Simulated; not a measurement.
# K2La2O4, LDA: a self-consistent calculation at fixed positions

Program: an electronic-structure code (development build), plane waves with its own PAW datasets. The cell is strained, with displaced atoms. It was generated, and needn't be a real material.

## Input

Lengths are in Å, energies in eV and positions fractional. Keys for the starting density, mixing and convergence are left out.

```yaml
crystal:
  lattice:
    - [5.367284, 3.129311, -0.067283]
    - [-1.798065, 3.144849, 0.04618]
    - [1.693469, 1.077777, 6.11291]
  atoms:
    - { symbol: K, position: [0.007645, 0.984887, 0.991686] }
    - { symbol: K, position: [0.505486, 0.477969, 0.978327] }
    - { symbol: La, position: [0.97991, 0.51729, 0.505337] }
    - { symbol: La, position: [0.52059, 0.990091, 0.510002] }
    - { symbol: O, position: [0.262471, 0.56294, 0.681149] }
    - { symbol: O, position: [0.760509, 0.016444, 0.725377] }
    - { symbol: O, position: [0.219051, 0.953271, 0.291738] }
    - { symbol: O, position: [0.727267, 0.515918, 0.280752] }
kpoints:
  mp_grid: { grid: [3, 5, 3], shift: [0.0, 0.5, 0.0] }
magnetization:
  spin_polarized: false
scf:
  occupations: { method: fermi_dirac }
  lower_state_search: "off"
hamiltonian:
  pseudopotentials: { kind: paw }
  xc: lda
basis:
  ecutwfc: 420
```

## Result

- Free energy: -17376.4957 eV per cell, -2172.0620 eV per atom (its zero depends on the PAW datasets)
- Energy extrapolated to zero smearing: -17376.4957 eV per cell
- Valence electrons: 64
- k-points at the start of the run: 23
- Spin: not polarised

Electrons near each atom are the smooth valence density's integral over a sphere (radii in Å: K 1.40, La 1.40, O 0.95). The spheres may overlap, only waves up to 11 Å⁻¹ are summed, and the values aren't ionic charges.

| Atom | Electrons |
|---|---|
| K 1 | 7.93 |
| K 2 | 7.93 |
| La 3 | 8.40 |
| La 4 | 8.40 |
| O 5 | 5.64 |
| O 6 | 5.67 |
| O 7 | 5.58 |
| O 8 | 5.62 |

Long-wave Fourier components of the smooth valence density, as the integral over the cell of the density times exp(-iG·r), in electrons:

| h k l | d, Å | Re | Im |
|---|---|---|---|
| 0 0 1 | 6.133 | -7.47 | 1.85 |
| 1 0 0 | 5.924 | 0.24 | 1.99 |
| 1 0 1 | 5.097 | -0.42 | -1.21 |
| 1 0 -1 | 3.735 | 0.43 | 1.12 |
| 0 1 0 | 3.622 | 0.24 | 4.10 |
| 0 1 1 | 3.154 | 1.57 | -1.47 |
| 1 0 2 | 3.136 | -1.54 | -0.91 |
| 1 1 0 | 3.090 | 7.19 | 0.98 |
| 1 -1 0 | 3.090 | 0.96 | -1.87 |
| 0 1 -1 | 3.084 | 0.24 | -2.70 |
| 0 0 2 | 3.066 | 2.80 | 0.20 |
| 2 0 1 | 3.052 | 2.58 | 0.64 |
| 1 1 1 | 2.983 | -0.10 | 1.03 |
| 2 0 0 | 2.962 | 0.18 | -2.54 |

This state isn't known to be the ground state.
